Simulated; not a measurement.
# Pt2SnDy, LDA with spin-orbit coupling: a self-consistent calculation at fixed positions

Program: an electronic-structure code (development build), plane waves with its own PAW datasets. The cell is a known structure type with other elements put in, then strained and with its atoms displaced. It was generated, and needn't be a real material.

## Input

Lengths are in Å, energies in eV and positions fractional. Keys for the starting density, mixing and convergence are left out.

```yaml
crystal:
  lattice:
    - [-0.031389, 3.475446, 3.348163]
    - [3.44595, -0.044288, 3.361062]
    - [3.394642, 3.437038, 0.007019]
  atoms:
    - { symbol: Pt, position: [0.269265, 0.208235, 0.236469] }
    - { symbol: Pt, position: [0.801839, 0.711824, 0.734304] }
    - { symbol: Sn, position: [0.495318, 0.492078, 0.504783] }
    - { symbol: Dy, position: [0.040122, 0.017944, 0.98174], spin: 5, spin_axis: [0.7027, 0.71148, 0.00145] }
kpoints:
  mp_grid: { grid: [5, 5, 5], shift: [0.5, 0.0, 0.5] }
magnetization:
  noncollinear: true
  spin_orbit: true
scf:
  occupations: { method: fermi_dirac }
hamiltonian:
  pseudopotentials: { kind: paw_fr }
  xc: lda
basis:
  ecutwfc: 420
```

## Result

- Free energy: -40843.1012 eV per cell, -10210.7753 eV per atom (its zero depends on the PAW datasets)
- Energy extrapolated to zero smearing: -40842.9530 eV per cell
- Valence electrons: 70
- k-points at the start of the run: 125
- Spin: spinor wavefunctions
- Total spin moment of the cell: about (2.9, 3.2, 1.9) μB

Electrons near each atom are the smooth valence density's integral over a sphere (radii in Å: Pt 1.40, Sn 1.40, Dy 1.40). The spheres may overlap, only waves up to 11 Å⁻¹ are summed, and the values aren't ionic charges. The spin moments are the program's own, under a smooth weight round each atom that overlaps its neighbours', so an atom can show some of a neighbour's spin and they needn't add up to the total.

| Atom | Electrons | Spin moment (x, y, z), μB |
|---|---|---|
| Pt 1 | 16.97 | 0.02, 0.02, 0.01 |
| Pt 2 | 16.96 | 0.01, 0.02, 0.01 |
| Sn 3 | 12.27 | 0.00, 0.00, 0.00 |
| Dy 4 | 17.98 | 2.79, 3.05, 1.84 |

Long-wave Fourier components of the smooth valence density, as its integral over the cell times exp(-iG·r), in electrons:

| h k l | d, Å | Re | Im |
|---|---|---|---|
| 0 1 0 | 3.991 | 5.16 | -2.13 |
| 1 0 0 | 3.970 | 7.16 | -4.61 |
| 1 1 1 | 3.924 | 1.65 | -4.52 |
| 0 0 1 | 3.913 | 4.65 | 1.98 |
| 1 0 1 | 3.478 | -1.40 | 1.31 |
| 0 1 1 | 3.435 | -0.12 | -8.05 |
| 1 1 0 | 3.351 | -2.26 | -4.83 |
| 1 -1 0 | 2.474 | 32.9 | -9.65 |
| 1 1 2 | 2.415 | 33.4 | 2.29 |
| 0 1 -1 | 2.415 | 33.5 | 0.88 |
| 2 1 1 | 2.411 | 32.2 | -6.23 |
| 1 2 1 | 2.406 | 31.8 | 3.07 |
| 1 0 -1 | 2.392 | 32.0 | -8.53 |
| 1 -1 1 | 2.103 | 4.61 | -0.42 |

This state isn't known to be the ground state. An open f shell has many self-consistent states, and a run often ends in a higher one.
